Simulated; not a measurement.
# Mn2Sb2S4Br2, PBE: a self-consistent calculation at fixed positions

Program: an electronic-structure code (development build), plane waves with its own PAW datasets. The cell is a slab in vacuum. It was generated, and needn't be a real material.

## Input

Lengths are in Å, energies in eV and positions fractional. Keys for the starting density, mixing and convergence are left out.

```yaml
crystal:
  lattice:
    - [9.960903, 0.0, 0.0]
    - [-1.112228, 6.437228, 0.0]
    - [0.0, 0.0, 20.01904447]
  atoms:
    - { symbol: Mn, position: [0.545296, 0.9434, 0.47414836], spin: 4.5 }
    - { symbol: Sb, position: [0.310268, 0.438576, 0.57540431] }
    - { symbol: Sb, position: [0.897532, 0.298525, 0.54127106] }
    - { symbol: S, position: [0.305253, 0.771739, 0.50420515] }
    - { symbol: S, position: [0.774624, 0.125595, 0.4468359] }
    - { symbol: Br, position: [0.647187, 0.631563, 0.52403571] }
    - { symbol: Br, position: [0.429224, 0.265079, 0.42459569] }
    - { symbol: S, position: [0.986507, 0.694096, 0.46124904] }
    - { symbol: S, position: [0.091967, 0.218872, 0.48820858] }
    - { symbol: Mn, position: [0.101613, 0.866603, 0.55712237], spin: 4.5 }
kpoints:
  mp_grid: { grid: [2, 3, 1], shift: [0.0, 0.0, 0.0] }
magnetization:
  spin_polarized: true
scf:
  occupations: { method: methfessel_paxton, width: 0.0641 }
hamiltonian:
  pseudopotentials: { kind: paw }
  xc: pbe
efield:
  axis: 3
  dipole_correction: true
  amplitude: -0.019
basis:
  ecutwfc: 420
```

## Result

- Free energy: -29939.5797 eV per cell, -2993.9580 eV per atom (its zero depends on the PAW datasets)
- Energy extrapolated to zero smearing: -29939.5796 eV per cell
- Valence electrons: 98
- k-points at the start of the run: 4
- Spin: collinear
- Total spin moment of the cell: about 8.0 μB

Electrons near each atom are the smooth valence density's integral over a sphere (radii in Å: Mn 1.40, Sb 1.40, S 1.32, Br 1.40). The spheres may overlap, only waves up to 11 Å⁻¹ are summed, and the values aren't ionic charges. The spin moments are the program's own, from other spheres that don't overlap.

| Atom | Electrons | Spin moment, μB |
|---|---|---|
| Mn 1 | 13.79 | 4.02 |
| Sb 2 | 12.78 | -0.20 |
| Sb 3 | 13.03 | 0.01 |
| S 4 | 5.19 | -0.06 |
| S 5 | 5.21 | -0.01 |
| Br 6 | 5.99 | -0.05 |
| Br 7 | 5.96 | -0.07 |
| S 8 | 5.00 | -0.18 |
| S 9 | 5.19 | 0.03 |
| Mn 10 | 13.86 | 3.98 |

Long-wave Fourier components of the smooth valence density, as its integral over the cell times exp(-iG·r), in electrons:

| h k l | d, Å | Re | Im |
|---|---|---|---|
| 0 0 1 | 20.019 | -91.9 | 7.40 |
| 0 0 2 | 10.009 | 75.3 | -13.1 |
| 1 0 0 | 9.816 | 3.20 | -8.96 |
| 1 0 1 | 8.813 | 3.78 | 13.9 |
| 1 0 -1 | 8.813 | -10.3 | 0.66 |
| 1 0 2 | 7.008 | -8.97 | -15.2 |
| 1 0 -2 | 7.008 | 15.6 | 9.29 |
| 0 0 3 | 6.673 | -52.6 | 16.0 |
| 0 1 0 | 6.437 | 4.53 | -2.82 |
| 0 1 1 | 6.128 | -6.54 | -4.66 |
| 0 1 -1 | 6.128 | -4.03 | 8.26 |
| 1 -1 0 | 5.860 | -7.90 | 9.42 |
| 1 -1 1 | 5.624 | 6.58 | -5.41 |
| 1 -1 -1 | 5.624 | 10.6 | -13.0 |

This state isn't known to be the ground state.
